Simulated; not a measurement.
# Cd4Sn8, r2SCAN: a self-consistent calculation at fixed positions

Program: an electronic-structure code (development build), plane waves with its own PAW datasets. The cell is a slab in vacuum. It was generated, and needn't be a real material.

## Input

Lengths are in Å, energies in eV and positions fractional. Keys for the starting density, mixing and convergence are left out.

```yaml
crystal:
  lattice:
    - [5.854408, 0.0, 0.0]
    - [2.922341, 5.046592, 0.0]
    - [0.0, 0.0, 17.813106]
  atoms:
    - { symbol: Cd, position: [0.069843, 0.087862, 0.048227] }
    - { symbol: Cd, position: [0.411751, 0.390364, 0.335456] }
    - { symbol: Cd, position: [0.427284, 0.41027, 0.124614] }
    - { symbol: Cd, position: [0.668177, 0.763022, 0.387454] }
    - { symbol: Sn, position: [0.897752, 0.891455, 0.213491] }
    - { symbol: Sn, position: [0.253969, 0.240509, 0.478733] }
    - { symbol: Sn, position: [0.691117, 0.757805, 0.086159] }
    - { symbol: Sn, position: [0.035379, 0.100865, 0.340816] }
    - { symbol: Sn, position: [0.872309, 0.411366, 0.239476] }
    - { symbol: Sn, position: [0.25449, 0.748548, 0.484632] }
    - { symbol: Sn, position: [0.373007, 0.925129, 0.225819] }
    - { symbol: Sn, position: [0.699028, 0.248628, 0.494986] }
kpoints:
  mp_grid: { grid: [4, 4, 1], shift: [0.5, 0.5, 0.0] }
magnetization:
  spin_polarized: false
scf:
  occupations: { method: fermi_dirac, width: 0.0259 }
  lower_state_search: "off"
hamiltonian:
  pseudopotentials: { kind: paw }
  xc: r2scan
basis:
  ecutwfc: 500
```

## Result

- Free energy: -81373.4705 eV per cell, -6781.1225 eV per atom (its zero depends on the PAW datasets)
- Energy extrapolated to zero smearing: -81373.4646 eV per cell
- Valence electrons: 192
- k-points at the start of the run: 8
- Spin: not polarised

Electrons near each atom are the smooth valence density's integral over a sphere (radii in Å: Cd 1.40, Sn 1.40). The spheres may overlap, only waves up to 11 Å⁻¹ are summed, and the values aren't ionic charges.

| Atom | Electrons |
|---|---|
| Cd 1 | 18.59 |
| Cd 2 | 18.68 |
| Cd 3 | 18.63 |
| Cd 4 | 18.69 |
| Sn 5 | 12.37 |
| Sn 6 | 12.36 |
| Sn 7 | 12.14 |
| Sn 8 | 12.56 |
| Sn 9 | 12.53 |
| Sn 10 | 12.28 |
| Sn 11 | 12.41 |
| Sn 12 | 12.29 |

Long-wave Fourier components of the smooth valence density, as its integral over the cell times exp(-iG·r), in electrons:

| h k l | d, Å | Re | Im |
|---|---|---|---|
| 0 0 1 | 17.813 | -22.8 | -112 |
| 0 0 2 | 8.907 | 11.6 | 1.37 |
| 0 0 3 | 5.938 | -12.7 | -33.8 |
| 1 0 0 | 5.066 | -11.0 | -5.96 |
| 1 1 0 | 5.062 | 12.6 | -10.5 |
| 0 1 0 | 5.047 | 7.78 | -12.3 |
| 1 0 1 | 4.873 | 15.7 | 12.0 |
| 1 0 -1 | 4.873 | 11.5 | -4.73 |
| 1 1 1 | 4.869 | -3.77 | -8.75 |
| 1 1 -1 | 4.869 | 5.04 | -5.98 |
| 0 1 1 | 4.856 | 5.05 | 3.19 |
| 0 1 -1 | 4.856 | 9.00 | 4.22 |
| 0 0 4 | 4.453 | 6.88 | -13.0 |
| 1 0 2 | 4.404 | -1.45 | -14.4 |

This state isn't known to be the ground state.
